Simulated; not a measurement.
# O7Mg2Sn2, PBEsol: a self-consistent calculation at fixed positions

Program: an electronic-structure code (development build), plane waves with its own PAW datasets. The cell is a known structure type with other elements put in, at an estimated volume. It was generated, and needn't be a real material.

## Input

Lengths are in Å, energies in eV and positions fractional. Keys for the starting density, mixing and convergence are left out.

```yaml
crystal:
  lattice:
    - [3.402809, 4.341334, 0.0]
    - [3.402809, -4.341334, 0.0]
    - [1.150537, 0.0, -4.587249]
  atoms:
    - { symbol: O, position: [0.0, 0.0, 0.0] }
    - { symbol: O, position: [0.388, 0.078, 0.29] }
    - { symbol: O, position: [0.922, 0.612, 0.71] }
    - { symbol: O, position: [0.612, 0.922, 0.71] }
    - { symbol: O, position: [0.078, 0.388, 0.29] }
    - { symbol: Mg, position: [0.306, 0.694, 0.5] }
    - { symbol: Mg, position: [0.694, 0.306, 0.5] }
    - { symbol: Sn, position: [0.217, 0.217, 0.105] }
    - { symbol: Sn, position: [0.783, 0.783, 0.895] }
    - { symbol: O, position: [0.405, 0.405, 0.778] }
    - { symbol: O, position: [0.595, 0.595, 0.222] }
kpoints:
  mp_grid: { grid: [4, 4, 4], shift: [0.5, 0.5, 0.0] }
magnetization:
  spin_polarized: false
scf:
  occupations: { method: fermi_dirac }
  lower_state_search: "off"
hamiltonian:
  pseudopotentials: { kind: paw }
  xc: pbesol
basis:
  ecutwfc: 420
```

## Result

- Free energy: -19634.8233 eV per cell, -1784.9839 eV per atom (its zero depends on the PAW datasets)
- Energy extrapolated to zero smearing: -19634.6756 eV per cell
- Valence electrons: 90
- k-points at the start of the run: 22
- Spin: not polarised

Electrons near each atom are the smooth valence density's integral over a sphere (radii in Å: O 0.95, Mg 1.40, Sn 1.40). The spheres may overlap, only waves up to 11 Å⁻¹ are summed, and the values aren't ionic charges.

| Atom | Electrons |
|---|---|
| O 1 | 6.20 |
| O 2 | 5.93 |
| O 3 | 5.93 |
| O 4 | 5.93 |
| O 5 | 5.93 |
| Mg 6 | 9.24 |
| Mg 7 | 9.24 |
| Sn 8 | 15.92 |
| Sn 9 | 15.92 |
| O 10 | 5.79 |
| O 11 | 5.79 |

Long-wave Fourier components of the smooth valence density, as its integral over the cell times exp(-iG·r), in electrons:

| h k l | d, Å | Re | Im |
|---|---|---|---|
| 0 1 0 | 5.255 | -3.63 | 0.00 |
| 1 0 0 | 5.255 | -3.63 | 0.00 |
| 0 0 1 | 4.587 | 2.06 | 0.00 |
| 1 -1 0 | 4.341 | 16.3 | 0.00 |
| 0 1 1 | 3.844 | -5.06 | 0.00 |
| 1 0 1 | 3.844 | -5.06 | 0.00 |
| 1 1 0 | 3.301 | -11.7 | 0.00 |
| 0 1 -1 | 3.165 | 25.9 | 0.00 |
| 1 0 -1 | 3.165 | 25.9 | 0.00 |
| 1 -1 1 | 3.153 | 32.3 | 0.00 |
| 1 -1 -1 | 3.153 | 32.3 | 0.00 |
| 1 1 1 | 3.054 | -32.6 | 0.00 |
| 1 -2 0 | 2.651 | 10.3 | 0.00 |
| 2 -1 0 | 2.651 | 10.3 | 0.00 |

This state isn't known to be the ground state.
